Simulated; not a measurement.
# Mo2Au2Sr, r2SCAN +U: a self-consistent calculation at fixed positions

Program: an electronic-structure code (development build), plane waves with its own PAW datasets. The cell is a known structure type with other elements put in, at an estimated volume. It was generated, and needn't be a real material.

## Input

Lengths are in Å, energies in eV and positions fractional. Keys for the starting density, mixing and convergence are left out.

```yaml
crystal:
  lattice:
    - [0.0, 4.387911, 0.0]
    - [4.387911, 0.0, 0.0]
    - [2.193956, 2.193956, -5.223704]
  atoms:
    - { symbol: Mo, position: [0.75, 0.25, 0.5] }
    - { symbol: Mo, position: [0.25, 0.75, 0.5] }
    - { symbol: Au, position: [0.379, 0.379, 0.242] }
    - { symbol: Au, position: [0.621, 0.621, 0.758] }
    - { symbol: Sr, position: [0.0, 0.0, 0.0] }
kpoints:
  mp_grid: { grid: [5, 5, 4], shift: [0.5, 0.5, 0.0] }
magnetization:
  spin_polarized: false
scf:
  occupations: { method: fermi_dirac, width: 0.0845 }
  lower_state_search: "off"
hamiltonian:
  pseudopotentials: { kind: paw }
  xc: r2scan
  hubbard:
    projectors: all-electron-ortho-atomic
    sites: [{ species: Mo, l: d, u_eff: 2.93 }]
basis:
  ecutwfc: 500
```

## Result

- Free energy: -39807.2993 eV per cell, -7961.4599 eV per atom (its zero depends on the PAW datasets)
- Energy extrapolated to zero smearing: -39807.2483 eV per cell
- Valence electrons: 76
- k-points at the start of the run: 33
- Spin: not polarised

Electrons near each atom are the smooth valence density's integral over a sphere (radii in Å: Mo 1.40, Au 1.40, Sr 1.40). The spheres may overlap, only waves up to 11 Å⁻¹ are summed, and the values aren't ionic charges.

| Atom | Electrons |
|---|---|
| Mo 1 | 12.73 |
| Mo 2 | 12.73 |
| Au 3 | 18.29 |
| Au 4 | 18.29 |
| Sr 5 | 8.11 |

Eigenvalues of the Hubbard occupation matrices (for one spin):

- Mo 1 4d: 0.34 0.45 0.45 0.78 0.80
- Mo 2 4d: 0.34 0.45 0.45 0.78 0.80

Long-wave Fourier components of the smooth valence density, as its integral over the cell times exp(-iG·r), in electrons:

| h k l | d, Å | Re | Im |
|---|---|---|---|
| 0 0 1 | 5.224 | -13.6 | 0.00 |
| 0 1 0 | 4.046 | -14.6 | 0.00 |
| 0 1 1 | 4.046 | -14.6 | 0.00 |
| 1 0 0 | 4.046 | -14.6 | 0.00 |
| 1 0 1 | 4.046 | -14.6 | 0.00 |
| 1 1 1 | 3.103 | 12.8 | 0.00 |
| 1 -1 0 | 3.103 | 12.8 | 0.00 |
| 0 1 2 | 2.728 | 18.1 | 0.00 |
| 0 1 -1 | 2.728 | 18.1 | 0.00 |
| 1 0 2 | 2.728 | 18.1 | 0.00 |
| 1 0 -1 | 2.728 | 18.1 | 0.00 |
| 1 1 2 | 2.668 | 18.4 | 0.00 |
| 1 1 0 | 2.668 | 18.4 | 0.00 |
| 1 -1 1 | 2.668 | 18.4 | 0.00 |

This state isn't known to be the ground state.
